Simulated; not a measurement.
# Cs4Lu4Cd4Te12, r2SCAN: a self-consistent calculation at fixed positions

Program: an electronic-structure code (development build), plane waves with its own PAW datasets. The cell is strained, with displaced atoms. It was generated, and needn't be a real material.

## Input

Lengths are in Å, energies in eV and positions fractional. Keys for the starting density, mixing and convergence are left out.

```yaml
crystal:
  lattice:
    - [8.66929, 0.003147, -0.20802]
    - [2.164341, -8.846569, -0.038001]
    - [4.607823, 0.020984, -11.73771]
  atoms:
    - { symbol: Cs, position: [0.275364, 0.506648, 0.243722] }
    - { symbol: Cs, position: [0.746708, 0.499363, 0.265283] }
    - { symbol: Cs, position: [0.269322, 0.518591, 0.74757] }
    - { symbol: Cs, position: [0.734106, 0.508382, 0.754199] }
    - { symbol: Lu, position: [0.233447, 0.991931, 0.514532] }
    - { symbol: Lu, position: [0.771614, 0.026979, 0.482933] }
    - { symbol: Lu, position: [0.945519, 0.006697, 0.034588] }
    - { symbol: Lu, position: [0.489584, 0.978459, 0.00861] }
    - { symbol: Cd, position: [0.095936, 0.094223, 0.245219] }
    - { symbol: Cd, position: [0.568838, 0.122558, 0.276233] }
    - { symbol: Cd, position: [0.4184, 0.897326, 0.730864] }
    - { symbol: Cd, position: [0.892186, 0.889928, 0.756453] }
    - { symbol: Te, position: [0.495452, 0.197739, 0.447616] }
    - { symbol: Te, position: [0.968641, 0.273608, 0.4543] }
    - { symbol: Te, position: [0.356485, 0.754844, 0.984932] }
    - { symbol: Te, position: [0.827641, 0.764309, 0.955244] }
    - { symbol: Te, position: [0.027542, 0.771154, 0.539942] }
    - { symbol: Te, position: [0.51381, 0.78705, 0.566985] }
    - { symbol: Te, position: [0.14452, 0.289327, 0.068893] }
    - { symbol: Te, position: [0.684928, 0.257827, 0.036818] }
    - { symbol: Te, position: [0.440363, 0.882314, 0.239828] }
    - { symbol: Te, position: [0.947492, 0.877562, 0.221089] }
    - { symbol: Te, position: [0.100257, 0.131534, 0.746925] }
    - { symbol: Te, position: [0.601813, 0.105203, 0.723895] }
kpoints:
  mp_grid: { grid: [3, 2, 2], shift: [0.5, 0.5, 0.0] }
magnetization:
  spin_polarized: false
scf:
  occupations: { method: fermi_dirac }
  lower_state_search: "off"
hamiltonian:
  pseudopotentials: { kind: paw }
  xc: r2scan
basis:
  ecutwfc: 500
```

## Result

- Free energy: -198749.2543 eV per cell, -8281.2189 eV per atom (its zero depends on the PAW datasets)
- Energy extrapolated to zero smearing: -198749.2542 eV per cell
- Valence electrons: 408
- k-points at the start of the run: 6
- Spin: not polarised

Electrons near each atom are the smooth valence density's integral over a sphere (radii in Å: Cs 1.40, Lu 1.40, Cd 1.40, Te 1.40). The spheres may overlap, only waves up to 11 Å⁻¹ are summed, and the values aren't ionic charges.

| Atom | Electrons |
|---|---|
| Cs 1 | 6.68 |
| Cs 2 | 6.68 |
| Cs 3 | 6.68 |
| Cs 4 | 6.68 |
| Lu 5 | 22.75 |
| Lu 6 | 22.84 |
| Lu 7 | 22.90 |
| Lu 8 | 22.82 |
| Cd 9 | 18.79 |
| Cd 10 | 19.19 |
| Cd 11 | 19.18 |
| Cd 12 | 18.80 |
| Te 13 | 14.73 |
| Te 14 | 14.16 |
| Te 15 | 14.24 |
| Te 16 | 14.27 |
| Te 17 | 14.24 |
| Te 18 | 14.62 |
| Te 19 | 14.15 |
| Te 20 | 14.18 |
| Te 21 | 14.22 |
| Te 22 | 14.35 |
| Te 23 | 14.16 |
| Te 24 | 14.25 |

Long-wave Fourier components of the smooth valence density, as its integral over the cell times exp(-iG·r), in electrons:

| h k l | d, Å | Re | Im |
|---|---|---|---|
| 0 0 1 | 11.624 | -3.03 | -10.1 |
| 0 1 0 | 8.847 | 171 | 1.72 |
| 1 0 1 | 8.034 | -2.23 | 0.14 |
| 1 0 0 | 7.796 | -1.09 | 10.1 |
| 0 1 -1 | 7.051 | 28.6 | 13.8 |
| 0 1 1 | 7.029 | -52.1 | 8.42 |
| 1 1 1 | 6.753 | 1.31 | -8.08 |
| 1 1 0 | 6.619 | 2.58 | -1.31 |
| 1 0 2 | 5.838 | -11.9 | 4.38 |
| 0 0 2 | 5.812 | 27.3 | -27.6 |
| 1 0 -1 | 5.572 | 4.25 | 13.4 |
| 1 -1 1 | 5.375 | 10.4 | 17.7 |
| 1 -1 0 | 5.298 | -11.9 | 14.4 |
| 1 1 2 | 5.283 | -6.37 | -6.27 |

This state isn't known to be the ground state.
